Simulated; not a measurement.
# Cd2H4O4, PBE: a self-consistent calculation at fixed positions

Program: an electronic-structure code (development build), plane waves with its own PAW datasets. The cell is a crystal's, with a point defect. It was generated, and needn't be a real material.

## Input

Lengths are in Å, energies in eV and positions fractional. Keys for the starting density, mixing and convergence are left out.

```yaml
crystal:
  lattice:
    - [-0.014571, 0.022273, 3.47311]
    - [5.675492, -0.065976, 0.126356]
    - [2.77092, 4.836496, 1.831611]
  atoms:
    - { symbol: Cd, position: [0.848061, 0.848131, 0.304837] }
    - { symbol: Cd, position: [0.14885, 0.148503, 0.698232] }
    - { symbol: H, position: [0.15461, 0.67099, 0.68101] }
    - { symbol: H, position: [0.835982, 0.358461, 0.32451] }
    - { symbol: O, position: [0.833775, 0.487124, 0.013197] }
    - { symbol: O, position: [0.483288, 0.1131, 0.00524] }
    - { symbol: H, position: [0.205898, 0.603785, 0.553878] }
    - { symbol: O, position: [0.767534, 0.156232, 0.44494] }
    - { symbol: H, position: [0.253999, 0.677796, 0.997502] }
    - { symbol: O, position: [0.937877, 0.675668, 0.010319] }
kpoints:
  mp_grid: { grid: [6, 4, 4], shift: [0.5, 0.0, 0.5] }
magnetization:
  spin_polarized: true
scf:
  occupations: { method: fermi_dirac }
hamiltonian:
  pseudopotentials: { kind: paw }
  xc: pbe
total_charge: -1
basis:
  ecutwfc: 420
```

## Result

- Free energy: -18821.3999 eV per cell, -1882.1400 eV per atom (its zero depends on the PAW datasets)
- Energy extrapolated to zero smearing: -18821.3677 eV per cell
- Valence electrons: 69
- k-points at the start of the run: 48
- Spin: collinear, with every site's spin moment under 0.01 μB

Electrons near each atom are the smooth valence density's integral over a sphere (radii in Å: Cd 1.40, H 0.66, O 0.95). The spheres may overlap, only waves up to 11 Å⁻¹ are summed, and the values aren't ionic charges.

| Atom | Electrons |
|---|---|
| Cd 1 | 18.85 |
| Cd 2 | 18.86 |
| H 3 | 0.66 |
| H 4 | 1.00 |
| O 5 | 6.52 |
| O 6 | 5.55 |
| H 7 | 0.68 |
| O 8 | 5.84 |
| H 9 | 0.86 |
| O 10 | 6.62 |

Long-wave Fourier components of the smooth valence density, as its integral over the cell times exp(-iG·r), in electrons:

| h k l | d, Å | Re | Im |
|---|---|---|---|
| 0 1 0 | 4.952 | 17.5 | -2.40 |
| 0 0 1 | 4.857 | -0.78 | -2.35 |
| 0 1 1 | 4.850 | 10.9 | 4.26 |
| 1 0 1 | 3.284 | 20.2 | 0.48 |
| 1 0 0 | 3.256 | 19.6 | 8.76 |
| 1 1 1 | 2.986 | 13.9 | -1.19 |
| 1 -1 0 | 2.938 | 15.2 | -7.80 |
| 0 1 -1 | 2.842 | -27.3 | 4.01 |
| 0 2 1 | 2.837 | 28.9 | -2.05 |
| 0 1 2 | 2.784 | -22.3 | 1.10 |
| 1 1 0 | 2.545 | -10.6 | 3.70 |
| 1 1 2 | 2.543 | -13.1 | 6.06 |
| 1 -1 1 | 2.541 | -9.53 | -11.1 |
| 1 -1 -1 | 2.488 | -9.61 | -13.2 |

This state isn't known to be the ground state.
